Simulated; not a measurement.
# InAl8Eu5, PBE: a self-consistent calculation at fixed positions

Program: an electronic-structure code (development build), plane waves with its own PAW datasets. The cell is a crystal's, with a point defect. It was generated, and needn't be a real material.

## Input

Lengths are in Å, energies in eV and positions fractional. Keys for the starting density, mixing and convergence are left out.

```yaml
crystal:
  lattice:
    - [6.113504, 0.00677, 0.007218]
    - [-3.050889, 5.258745, -0.008986]
    - [-3.040188, 1.738093, 12.293068]
  atoms:
    - { symbol: In, position: [0.131536, 0.876522, 0.375471] }
    - { symbol: Al, position: [0.871045, 0.113116, 0.626468] }
    - { symbol: Al, position: [0.017401, 0.020979, 0.003051] }
    - { symbol: Al, position: [0.208054, 0.749748, 0.19147] }
    - { symbol: Al, position: [0.254521, 0.279284, 0.200452] }
    - { symbol: Al, position: [0.741792, 0.743283, 0.199405] }
    - { symbol: Al, position: [0.753757, 0.224049, 0.809827] }
    - { symbol: Al, position: [0.248353, 0.239447, 0.795016] }
    - { symbol: Al, position: [0.784839, 0.750051, 0.799548] }
    - { symbol: Eu, position: [0.33156, 0.692467, 0.947974] }
    - { symbol: Eu, position: [0.699015, 0.318378, 0.046245] }
    - { symbol: Eu, position: [0.483732, 0.478152, 0.502121] }
    - { symbol: Eu, position: [0.219931, 0.783512, 0.652826] }
    - { symbol: Eu, position: [0.804499, 0.219135, 0.352643] }
kpoints:
  mp_grid: { grid: [4, 4, 2], shift: [0.5, 0.0, 0.0] }
magnetization:
  spin_polarized: false
scf:
  occupations: { method: fermi_dirac }
  lower_state_search: "off"
hamiltonian:
  pseudopotentials: { kind: paw }
  xc: pbe
basis:
  ecutwfc: 420
```

## Result

- Free energy: -53700.4029 eV per cell, -3835.7431 eV per atom (its zero depends on the PAW datasets)
- Energy extrapolated to zero smearing: -53698.1613 eV per cell
- Valence electrons: 122
- k-points at the start of the run: 16
- Spin: not polarised

Electrons near each atom are the smooth valence density's integral over a sphere (radii in Å: In 1.40, Al 1.40, Eu 1.40). The spheres may overlap, only waves up to 11 Å⁻¹ are summed, and the values aren't ionic charges.

| Atom | Electrons |
|---|---|
| In 1 | 11.51 |
| Al 2 | 1.91 |
| Al 3 | 1.84 |
| Al 4 | 1.87 |
| Al 5 | 1.85 |
| Al 6 | 1.86 |
| Al 7 | 1.84 |
| Al 8 | 1.86 |
| Al 9 | 1.87 |
| Eu 10 | 14.69 |
| Eu 11 | 14.69 |
| Eu 12 | 14.63 |
| Eu 13 | 14.68 |
| Eu 14 | 14.68 |

Long-wave Fourier components of the smooth valence density, as its integral over the cell times exp(-iG·r), in electrons:

| h k l | d, Å | Re | Im |
|---|---|---|---|
| 0 0 1 | 12.298 | -7.10 | -5.78 |
| 0 0 2 | 6.149 | 21.1 | 9.73 |
| 1 0 0 | 5.239 | -6.26 | -7.58 |
| 1 -1 -1 | 5.226 | -9.39 | 7.00 |
| 0 1 0 | 5.211 | -7.68 | 4.54 |
| 1 0 -1 | 5.085 | -24.0 | 13.7 |
| 1 -1 0 | 5.081 | -24.0 | -6.72 |
| 0 1 1 | 5.058 | -23.9 | -5.63 |
| 1 0 1 | 4.592 | 13.3 | 0.26 |
| 1 -1 -2 | 4.577 | 14.4 | 0.39 |
| 0 1 -1 | 4.575 | 14.7 | 1.32 |
| 1 -1 1 | 4.301 | -17.8 | 5.80 |
| 1 0 -2 | 4.298 | -18.1 | -5.43 |
| 0 1 2 | 4.280 | -16.3 | 3.77 |

This state isn't known to be the ground state.
